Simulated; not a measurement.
# Tl16Cr8Pd, RPBE: a self-consistent calculation at fixed positions

Program: an electronic-structure code (development build), plane waves with its own PAW datasets. The cell is a crystal's, with a point defect. It was generated, and needn't be a real material.

## Input

Lengths are in Å, energies in eV and positions fractional. Keys for the starting density, mixing and convergence are left out.

```yaml
crystal:
  lattice:
    - [-5.693273, 0.030219, 0.012706]
    - [-2.822771, -5.669196, 2.861278]
    - [2.797358, 5.680869, 8.581769]
  atoms:
    - { symbol: Tl, position: [0.868962, 0.943804, 0.183936] }
    - { symbol: Tl, position: [0.859934, 0.428508, 0.680725] }
    - { symbol: Tl, position: [0.370109, 0.69269, 0.937884] }
    - { symbol: Tl, position: [0.617337, 0.562739, 0.319312] }
    - { symbol: Tl, position: [0.394002, 0.171925, 0.436112] }
    - { symbol: Tl, position: [0.133819, 0.804943, 0.565084] }
    - { symbol: Tl, position: [0.631766, 0.060361, 0.815851] }
    - { symbol: Tl, position: [0.124338, 0.313288, 0.06988] }
    - { symbol: Tl, position: [0.6466, 0.797327, 0.568437] }
    - { symbol: Tl, position: [0.862345, 0.677145, 0.926907] }
    - { symbol: Tl, position: [0.641405, 0.311747, 0.059986] }
    - { symbol: Tl, position: [0.363548, 0.957856, 0.184102] }
    - { symbol: Tl, position: [0.134331, 0.555902, 0.316067] }
    - { symbol: Tl, position: [0.877467, 0.183884, 0.438164] }
    - { symbol: Tl, position: [0.374232, 0.45639, 0.696744] }
    - { symbol: Tl, position: [0.160848, 0.047474, 0.813376] }
    - { symbol: Cr, position: [0.982237, 0.006774, 0.994447] }
    - { symbol: Cr, position: [0.999846, 0.508799, 0.503465] }
    - { symbol: Cr, position: [0.492319, 0.750033, 0.757985] }
    - { symbol: Cr, position: [0.745247, 0.625467, 0.127789] }
    - { symbol: Cr, position: [0.497121, 0.226419, 0.241679] }
    - { symbol: Cr, position: [0.265807, 0.869967, 0.375602] }
    - { symbol: Cr, position: [0.739613, 0.136489, 0.627594] }
    - { symbol: Cr, position: [0.246091, 0.369204, 0.873249] }
    - { symbol: Pd, position: [0.785844, 0.83941, 0.383901] }
kpoints:
  mp_grid: { grid: [4, 3, 2], shift: [0.5, 0.0, 0.5] }
magnetization:
  spin_polarized: false
scf:
  occupations: { method: fermi_dirac }
  lower_state_search: "off"
hamiltonian:
  pseudopotentials: { kind: paw }
  xc: rpbe
basis:
  ecutwfc: 420
```

## Result

- Free energy: -217316.0113 eV per cell, -8692.6405 eV per atom (its zero depends on the PAW datasets)
- Energy extrapolated to zero smearing: -217315.2794 eV per cell
- Valence electrons: 338
- k-points at the start of the run: 12
- Spin: not polarised

Electrons near each atom are the smooth valence density's integral over a sphere (radii in Å: Tl 1.40, Cr 1.40, Pd 1.40). The spheres may overlap, only waves up to 11 Å⁻¹ are summed, and the values aren't ionic charges.

| Atom | Electrons |
|---|---|
| Tl 1 | 12.06 |
| Tl 2 | 12.05 |
| Tl 3 | 12.03 |
| Tl 4 | 12.13 |
| Tl 5 | 12.08 |
| Tl 6 | 12.19 |
| Tl 7 | 12.04 |
| Tl 8 | 12.04 |
| Tl 9 | 12.17 |
| Tl 10 | 11.99 |
| Tl 11 | 12.03 |
| Tl 12 | 12.16 |
| Tl 13 | 12.17 |
| Tl 14 | 12.02 |
| Tl 15 | 12.06 |
| Tl 16 | 12.07 |
| Cr 17 | 14.50 |
| Cr 18 | 14.56 |
| Cr 19 | 14.87 |
| Cr 20 | 14.33 |
| Cr 21 | 14.71 |
| Cr 22 | 14.45 |
| Cr 23 | 14.42 |
| Cr 24 | 14.32 |
| Pd 25 | 18.61 |

Long-wave Fourier components of the smooth valence density, as its integral over the cell times exp(-iG·r), in electrons:

| h k l | d, Å | Re | Im |
|---|---|---|---|
| 0 0 1 | 10.231 | -11.6 | -9.23 |
| 0 1 0 | 6.315 | 9.96 | 13.9 |
| 0 1 -1 | 5.687 | -8.39 | -4.17 |
| 0 0 2 | 5.115 | 0.33 | 16.2 |
| 1 0 0 | 5.113 | -1.00 | 16.4 |
| 0 1 1 | 5.107 | 1.87 | -20.9 |
| 1 1 -1 | 5.069 | -0.86 | -20.0 |
| 1 0 -1 | 4.974 | -12.2 | -8.45 |
| 1 1 0 | 4.971 | -11.5 | 8.13 |
| 1 0 1 | 4.256 | 6.01 | -12.7 |
| 0 1 -2 | 4.231 | 15.3 | -7.26 |
| 1 1 -2 | 4.208 | 9.84 | 11.8 |
| 1 1 1 | 4.045 | 13.8 | 1.81 |
| 1 0 -2 | 4.027 | 14.1 | 6.53 |

This state isn't known to be the ground state.
